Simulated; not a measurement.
# Ni4TlAs2, a composed functional +U: a self-consistent calculation at fixed positions

Program: an electronic-structure code (development build), plane waves with its own PAW datasets. The cell is a known structure type with other elements put in, at an estimated volume. It was generated, and needn't be a real material.

## Input

Lengths are in Å, energies in eV and positions fractional. Keys for the starting density, mixing and convergence are left out.

```yaml
crystal:
  lattice:
    - [2.003665, 3.470449, 0.0]
    - [-2.003665, 3.470449, 0.0]
    - [0.0, -2.313633, 7.72157]
  atoms:
    - { symbol: Ni, position: [0.1438, 0.1438, 0.4314] }
    - { symbol: Ni, position: [0.8562, 0.8562, 0.5686] }
    - { symbol: Ni, position: [0.4423, 0.4423, 0.3269] }
    - { symbol: Ni, position: [0.5577, 0.5577, 0.6731] }
    - { symbol: Tl, position: [0.0, 0.0, 0.0] }
    - { symbol: As, position: [0.2436, 0.2436, 0.7308] }
    - { symbol: As, position: [0.7564, 0.7564, 0.2692] }
kpoints:
  mp_grid: { grid: [5, 5, 3], shift: [0.0, 0.0, 0.5] }
magnetization:
  spin_polarized: false
scf:
  occupations: { method: fermi_dirac, width: 0.0296 }
  lower_state_search: "off"
hamiltonian:
  pseudopotentials: { kind: paw }
  xc: { exchange: { pbe: 0.67, rpw86: 0.33 }, correlation: pbe }
  hubbard:
    projectors: all-electron-ortho-atomic
    sites: [{ species: Ni, l: d, u_eff: 6.97 }]
basis:
  ecutwfc: 420
```

## Result

- Free energy: -44588.2024 eV per cell, -6369.7432 eV per atom (its zero depends on the PAW datasets)
- Energy extrapolated to zero smearing: -44588.1950 eV per cell
- Valence electrons: 115
- k-points at the start of the run: 24
- Spin: not polarised

Electrons near each atom are the smooth valence density's integral over a sphere (radii in Å: Ni 1.38, Tl 1.40, As 1.40). The spheres may overlap, only waves up to 11 Å⁻¹ are summed, and the values aren't ionic charges.

| Atom | Electrons |
|---|---|
| Ni 1 | 17.95 |
| Ni 2 | 17.95 |
| Ni 3 | 17.94 |
| Ni 4 | 17.94 |
| Tl 5 | 11.20 |
| As 6 | 14.28 |
| As 7 | 14.28 |

Eigenvalues of the Hubbard occupation matrices (for one spin):

- Ni 1 3d: 0.89 0.90 0.90 0.94 0.94
- Ni 2 3d: 0.89 0.90 0.90 0.94 0.94
- Ni 3 3d: 0.85 0.85 0.93 0.96 0.96
- Ni 4 3d: 0.85 0.85 0.93 0.96 0.96

Long-wave Fourier components of the smooth valence density, as its integral over the cell times exp(-iG·r), in electrons:

| h k l | d, Å | Re | Im |
|---|---|---|---|
| 0 0 1 | 7.722 | -39.0 | 0.00 |
| 0 0 2 | 3.861 | -11.2 | 0.00 |
| 0 1 0 | 3.432 | -0.49 | 0.00 |
| 1 0 0 | 3.432 | -0.49 | 0.00 |
| 1 1 -1 | 3.432 | -0.49 | 0.00 |
| 1 1 0 | 3.324 | 1.18 | 0.00 |
| 0 1 -1 | 3.324 | 1.18 | 0.00 |
| 1 0 -1 | 3.324 | 1.18 | 0.00 |
| 0 1 1 | 2.977 | 5.44 | 0.00 |
| 1 0 1 | 2.977 | 5.44 | 0.00 |
| 1 1 -2 | 2.977 | 5.44 | 0.00 |
| 1 1 1 | 2.778 | 11.4 | 0.00 |
| 0 1 -2 | 2.778 | 11.4 | 0.00 |
| 1 0 -2 | 2.778 | 11.4 | 0.00 |

This state isn't known to be the ground state.
